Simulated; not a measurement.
# Mg2In2, r2SCAN: a self-consistent calculation at fixed positions

Program: an electronic-structure code (development build), plane waves with its own PAW datasets. The cell is a known structure type with other elements put in, at an estimated volume, with no exact symmetry. It was generated, and needn't be a real material.

## Input

Lengths are in Å, energies in eV and positions fractional. Keys for the starting density, mixing and convergence are left out.

```yaml
crystal:
  lattice:
    - [4.50317195, -0.00921715, 0.13302133]
    - [-0.00921715, 4.72558312, 0.07261733]
    - [0.1275609, 0.06963611, 4.36447063]
  atoms:
    - { symbol: Mg, position: [0.894194, 0.500677, 0.467051] }
    - { symbol: Mg, position: [0.585585, 0.992962, 0.523078] }
    - { symbol: In, position: [0.015109, 0.994082, 0.075045] }
    - { symbol: In, position: [0.602285, 0.423294, 0.014096] }
kpoints:
  mp_grid: { grid: [4, 4, 4], shift: [0.5, 0.5, 0.0] }
magnetization:
  spin_polarized: false
scf:
  occupations: { method: fermi_dirac, width: 0.0511 }
  lower_state_search: "off"
hamiltonian:
  pseudopotentials: { kind: paw }
  xc: r2scan
basis:
  ecutwfc: 500
```

## Result

- Free energy: -15075.2092 eV per cell, -3768.8023 eV per atom (its zero depends on the PAW datasets)
- Energy extrapolated to zero smearing: -15075.2043 eV per cell
- Valence electrons: 46
- k-points at the start of the run: 32
- Spin: not polarised

Electrons near each atom are the smooth valence density's integral over a sphere (radii in Å: Mg 1.40, In 1.40). The spheres may overlap, only waves up to 11 Å⁻¹ are summed, and the values aren't ionic charges.

| Atom | Electrons |
|---|---|
| Mg 1 | 9.12 |
| Mg 2 | 8.95 |
| In 3 | 11.54 |
| In 4 | 11.64 |

Long-wave Fourier components of the smooth valence density, as the integral over the cell of the density times exp(-iG·r), in electrons:

| h k l | d, Å | Re | Im |
|---|---|---|---|
| 0 1 0 | 4.724 | 1.14 | -3.94 |
| 1 0 0 | 4.497 | 1.33 | 14.4 |
| 0 0 1 | 4.357 | 2.40 | -5.83 |
| 1 -1 0 | 3.266 | -0.20 | -9.01 |
| 0 1 1 | 3.254 | -0.25 | -4.31 |
| 1 1 0 | 3.248 | 3.97 | -2.80 |
| 1 0 1 | 3.226 | 1.80 | -9.19 |
| 0 1 -1 | 3.154 | 0.19 | -3.28 |
| 1 0 -1 | 3.041 | 0.78 | 0.90 |
| 1 1 1 | 2.688 | 22.1 | -4.00 |
| 1 -1 1 | 2.640 | 16.9 | -9.26 |
| 1 -1 -1 | 2.587 | 21.2 | -3.26 |
| 1 1 -1 | 2.528 | 24.0 | 2.69 |
| 0 2 0 | 2.362 | 21.7 | 5.75 |

This state isn't known to be the ground state.
